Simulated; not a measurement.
# Ho2Ta2O8, r2SCAN: a self-consistent calculation at fixed positions

Program: an electronic-structure code (development build), plane waves with its own PAW datasets. The cell is strained, with displaced atoms. It was generated, and needn't be a real material.

## Input

Lengths are in Å, energies in eV and positions fractional. Keys for the starting density, mixing and convergence are left out.

```yaml
crystal:
  lattice:
    - [5.112434, 0.019304, 0.027141]
    - [0.020591, 5.357364, -0.01305]
    - [-0.569282, -0.014857, 5.189232]
  atoms:
    - { symbol: Ho, position: [0.500958, 0.72941, 0.249601] }
    - { symbol: Ho, position: [0.508332, 0.270212, 0.755027] }
    - { symbol: Ta, position: [0.002285, 0.189285, 0.250664] }
    - { symbol: Ta, position: [0.996205, 0.802314, 0.752943] }
    - { symbol: O, position: [0.248345, 0.418642, 0.395349] }
    - { symbol: O, position: [0.756146, 0.417315, 0.104556] }
    - { symbol: O, position: [0.749917, 0.583007, 0.603185] }
    - { symbol: O, position: [0.258384, 0.581959, 0.892611] }
    - { symbol: O, position: [0.234831, 0.071645, 0.00245] }
    - { symbol: O, position: [0.763248, 0.057162, 0.498932] }
    - { symbol: O, position: [0.775383, 0.951415, 0.990977] }
    - { symbol: O, position: [0.228649, 0.938738, 0.511238] }
kpoints:
  mp_grid: { grid: [4, 4, 4], shift: [0.0, 0.5, 0.5] }
magnetization:
  spin_polarized: false
scf:
  occupations: { method: fermi_dirac, width: 0.0365 }
  lower_state_search: standard
hamiltonian:
  pseudopotentials: { kind: paw }
  xc: r2scan
basis:
  ecutwfc: 500
```

## Result

- Free energy: -47112.3755 eV per cell, -3926.0313 eV per atom (its zero depends on the PAW datasets)
- Energy extrapolated to zero smearing: -47112.2608 eV per cell
- Valence electrons: 116
- k-points at the start of the run: 32
- Spin: not polarised

Electrons near each atom are the smooth valence density's integral over a sphere (radii in Å: Ho 1.40, Ta 1.40, O 0.95). The spheres may overlap, only waves up to 11 Å⁻¹ are summed, and the values aren't ionic charges.

| Atom | Electrons |
|---|---|
| Ho 1 | 18.93 |
| Ho 2 | 18.98 |
| Ta 3 | 12.09 |
| Ta 4 | 12.12 |
| O 5 | 5.83 |
| O 6 | 5.85 |
| O 7 | 5.86 |
| O 8 | 5.84 |
| O 9 | 5.84 |
| O 10 | 5.83 |
| O 11 | 5.87 |
| O 12 | 5.83 |

Long-wave Fourier components of the smooth valence density, as its integral over the cell times exp(-iG·r), in electrons:

| h k l | d, Å | Re | Im |
|---|---|---|---|
| 0 1 0 | 5.357 | 3.66 | -0.43 |
| 0 0 1 | 5.192 | 0.63 | 0.61 |
| 1 0 0 | 5.085 | -12.8 | 1.06 |
| 1 0 -1 | 3.837 | 0.59 | 0.16 |
| 0 1 -1 | 3.738 | -9.06 | -1.33 |
| 0 1 1 | 3.719 | 9.03 | -1.04 |
| 1 1 0 | 3.701 | 11.9 | 0.25 |
| 1 -1 0 | 3.675 | 11.1 | 0.25 |
| 1 0 1 | 3.458 | -1.15 | -0.24 |
| 1 1 -1 | 3.133 | 41.1 | -0.39 |
| 1 -1 -1 | 3.106 | -40.0 | 0.61 |
| 1 1 1 | 2.907 | -37.0 | 1.15 |
| 1 -1 1 | 2.903 | 37.5 | -1.02 |
| 0 2 0 | 2.679 | -11.7 | -1.25 |

This state isn't known to be the ground state.
